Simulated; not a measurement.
# HfNO, PBE: a self-consistent calculation at fixed positions

Program: an electronic-structure code (development build), plane waves with its own PAW datasets. The system is an isolated atom, molecule or cluster in a periodic box.

## Input

Lengths are in Å, energies in eV and positions fractional. Keys for the starting density, mixing and convergence are left out.

```yaml
crystal:
  lattice:
    - [11.163751, 0.0, 0.0]
    - [0.0, 9.158695, 0.0]
    - [0.0, 0.0, 9.330966]
  atoms:
    - { symbol: Hf, position: [0.478396518, 0.436479799, 0.484997061] }
    - { symbol: "N", position: [0.641913779, 0.559718763, 0.428421412] }
    - { symbol: O, position: [0.358086221, 0.563520201, 0.571578588] }
kpoints:
  mp_grid: { grid: [1, 1, 1], shift: [0.0, 0.0, 0.0] }
magnetization:
  spin_polarized: false
scf:
  occupations: { method: fermi_dirac }
  lower_state_search: "off"
hamiltonian:
  pseudopotentials: { kind: paw }
  xc: pbe
total_charge: -1
basis:
  ecutwfc: 420
```

## Result

- Free energy: -16669.4121 eV per cell, -5556.4707 eV per atom (its zero depends on the PAW datasets)
- Energy extrapolated to zero smearing: -16669.2726 eV per cell
- Valence electrons: 38
- k-points at the start of the run: 1
- Spin: not polarised

Electrons near each atom are the smooth valence density's integral over a sphere (radii in Å: Hf 1.40, N 1.02, O 0.95). The spheres may overlap, only waves up to 11 Å⁻¹ are summed, and the values aren't ionic charges.

| Atom | Electrons |
|---|---|
| Hf 1 | 24.01 |
| N 2 | 4.38 |
| O 3 | 5.53 |

Long-wave Fourier components of the smooth valence density, as its integral over the cell times exp(-iG·r), in electrons:

| h k l | d, Å | Re | Im |
|---|---|---|---|
| 1 0 0 | 11.164 | -31.9 | -4.10 |
| 0 0 1 | 9.331 | -34.7 | -1.86 |
| 0 1 0 | 9.159 | -33.1 | -5.01 |
| 1 0 1 | 7.160 | 33.1 | 5.82 |
| 1 0 -1 | 7.160 | 25.9 | 1.97 |
| 1 1 0 | 7.081 | 27.1 | 9.92 |
| 1 -1 0 | 7.081 | 28.7 | -2.74 |
| 0 1 1 | 6.536 | 29.3 | 6.76 |
| 0 1 -1 | 6.536 | 31.5 | 3.57 |
| 1 1 1 | 5.641 | -27.3 | -9.91 |
| 1 1 -1 | 5.641 | -22.9 | -9.51 |
| 1 -1 1 | 5.641 | -30.8 | -0.30 |
| 1 -1 -1 | 5.641 | -22.6 | 6.02 |
| 2 0 0 | 5.582 | 19.2 | 7.02 |

This state isn't known to be the ground state.
